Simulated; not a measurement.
# Gd4Rh3, a composed functional: a self-consistent calculation at fixed positions

Program: an electronic-structure code (development build), plane waves with its own PAW datasets. The system is an isolated atom, molecule or cluster in a periodic box.

## Input

Lengths are in Å, energies in eV and positions fractional. Keys for the starting density, mixing and convergence are left out.

```yaml
crystal:
  lattice:
    - [14.269951, 0.0, 0.0]
    - [0.0, 12.904619, 0.0]
    - [0.0, 0.0, 11.260495]
  atoms:
    - { symbol: Gd, position: [0.473798748, 0.405770295, 0.545261563] }
    - { symbol: Rh, position: [0.57284258, 0.333629785, 0.332656396] }
    - { symbol: Rh, position: [0.392916796, 0.586072532, 0.40298396] }
    - { symbol: Gd, position: [0.262500947, 0.573008021, 0.614967711] }
    - { symbol: Gd, position: [0.737499053, 0.386789697, 0.460535389] }
    - { symbol: Rh, position: [0.628296055, 0.290274001, 0.667343604] }
    - { symbol: Gd, position: [0.50883978, 0.709725999, 0.554605857] }
kpoints:
  mp_grid: { grid: [1, 1, 1], shift: [0.0, 0.0, 0.0] }
magnetization:
  spin_polarized: false
scf:
  occupations: { method: fermi_dirac, width: 0.0701 }
hamiltonian:
  pseudopotentials: { kind: paw }
  xc: { exchange: r2scan, correlation: pbe }
basis:
  ecutwfc: 500
```

## Result

- Free energy: -56577.7057 eV per cell, -8082.5294 eV per atom (its zero depends on the PAW datasets)
- Energy extrapolated to zero smearing: -56577.5559 eV per cell
- Valence electrons: 123
- k-points at the start of the run: 1
- Spin: not polarised

Electrons near each atom are the smooth valence density's integral over a sphere (radii in Å: Gd 1.40, Rh 1.40). The spheres may overlap, only waves up to 11 Å⁻¹ are summed, and the values aren't ionic charges.

| Atom | Electrons |
|---|---|
| Gd 1 | 15.79 |
| Rh 2 | 16.01 |
| Rh 3 | 16.03 |
| Gd 4 | 15.79 |
| Gd 5 | 15.84 |
| Rh 6 | 15.96 |
| Gd 7 | 15.82 |

Long-wave Fourier components of the smooth valence density, as its integral over the cell times exp(-iG·r), in electrons:

| h k l | d, Å | Re | Im |
|---|---|---|---|
| 1 0 0 | 14.270 | -77.2 | 7.10 |
| 0 1 0 | 12.905 | -74.0 | -18.6 |
| 0 0 1 | 11.261 | -91.7 | 8.08 |
| 1 1 0 | 9.571 | 80.3 | 17.0 |
| 1 -1 0 | 9.571 | 2.73 | -3.91 |
| 1 0 1 | 8.840 | 62.4 | -3.29 |
| 1 0 -1 | 8.840 | 51.4 | -2.45 |
| 0 1 1 | 8.485 | 53.7 | 6.13 |
| 0 1 -1 | 8.485 | 61.3 | 7.25 |
| 1 1 1 | 7.293 | -65.4 | -6.74 |
| 1 1 -1 | 7.293 | -50.4 | -3.84 |
| 1 -1 1 | 7.293 | -15.7 | -11.3 |
| 1 -1 -1 | 7.293 | 3.66 | 2.91 |
| 2 0 0 | 7.135 | 11.8 | -9.69 |

This state isn't known to be the ground state.
